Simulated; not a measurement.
# In12Ru4, a composed functional: a self-consistent calculation at fixed positions

Program: an electronic-structure code (development build), plane waves with its own PAW datasets. The cell is a known structure type with other elements put in, at an estimated volume. It was generated, and needn't be a real material.

## Input

Lengths are in Å, energies in eV and positions fractional. Keys for the starting density, mixing and convergence are left out.

```yaml
crystal:
  lattice:
    - [6.974924, 0.0, 0.0]
    - [0.0, 6.974924, 0.0]
    - [0.0, 0.0, 7.245587]
  atoms:
    - { symbol: In, position: [0.1542, 0.3458, 0.0] }
    - { symbol: In, position: [0.3458, 0.8458, 0.0] }
    - { symbol: In, position: [0.8458, 0.6542, 0.0] }
    - { symbol: In, position: [0.6542, 0.1542, 0.0] }
    - { symbol: In, position: [0.3458, 0.8458, 0.5] }
    - { symbol: In, position: [0.1542, 0.3458, 0.5] }
    - { symbol: In, position: [0.6542, 0.1542, 0.5] }
    - { symbol: In, position: [0.8458, 0.6542, 0.5] }
    - { symbol: In, position: [0.0, 0.0, 0.25] }
    - { symbol: In, position: [0.0, 0.0, 0.75] }
    - { symbol: In, position: [0.5, 0.5, 0.75] }
    - { symbol: In, position: [0.5, 0.5, 0.25] }
    - { symbol: Ru, position: [0.35, 0.15, 0.25] }
    - { symbol: Ru, position: [0.15, 0.65, 0.75] }
    - { symbol: Ru, position: [0.65, 0.85, 0.25] }
    - { symbol: Ru, position: [0.85, 0.35, 0.75] }
kpoints:
  mp_grid: { grid: [3, 3, 3], shift: [0.5, 0.5, 0.5] }
magnetization:
  spin_polarized: false
scf:
  occupations: { method: gaussian, width: 0.1163 }
  lower_state_search: "off"
hamiltonian:
  pseudopotentials: { kind: paw }
  xc: { exchange: { rpw86: 0.88, pbe: 0.12 }, correlation: pbesol }
basis:
  ecutwfc: 420
```

## Result

- Free energy: -91494.0383 eV per cell, -5718.3774 eV per atom (its zero depends on the PAW datasets)
- Energy extrapolated to zero smearing: -91494.0345 eV per cell
- Valence electrons: 220
- k-points at the start of the run: 6
- Spin: not polarised

Electrons near each atom are the smooth valence density's integral over a sphere (radii in Å: In 1.40, Ru 1.40). The spheres may overlap, only waves up to 11 Å⁻¹ are summed, and the values aren't ionic charges.

| Atom | Electrons |
|---|---|
| In 1 | 11.58 |
| In 2 | 11.58 |
| In 3 | 11.58 |
| In 4 | 11.58 |
| In 5 | 11.58 |
| In 6 | 11.58 |
| In 7 | 11.58 |
| In 8 | 11.58 |
| In 9 | 11.59 |
| In 10 | 11.59 |
| In 11 | 11.59 |
| In 12 | 11.59 |
| Ru 13 | 15.27 |
| Ru 14 | 15.27 |
| Ru 15 | 15.27 |
| Ru 16 | 15.27 |

Long-wave Fourier components of the smooth valence density, as its integral over the cell times exp(-iG·r), in electrons:

| h k l | d, Å | Re | Im |
|---|---|---|---|
| 0 1 1 | 5.025 | 0.00 | -31.4 |
| 0 1 -1 | 5.025 | 0.00 | 31.4 |
| 1 0 1 | 5.025 | 0.00 | 31.4 |
| 1 0 -1 | 5.025 | 0.00 | -31.4 |
| 1 1 0 | 4.932 | -3.33 | 0.00 |
| 1 -1 0 | 4.932 | -3.33 | 0.00 |
| 1 1 1 | 4.077 | 0.00 | 32.0 |
| 1 1 -1 | 4.077 | 0.00 | -32.0 |
| 1 -1 1 | 4.077 | 0.00 | -32.0 |
| 1 -1 -1 | 4.077 | 0.00 | 32.0 |
| 0 0 2 | 3.623 | -9.90 | 0.00 |
| 0 2 0 | 3.487 | -4.24 | 0.00 |
| 2 0 0 | 3.487 | -4.24 | 0.00 |
| 1 2 0 | 3.119 | 17.3 | 0.00 |

This state isn't known to be the ground state.
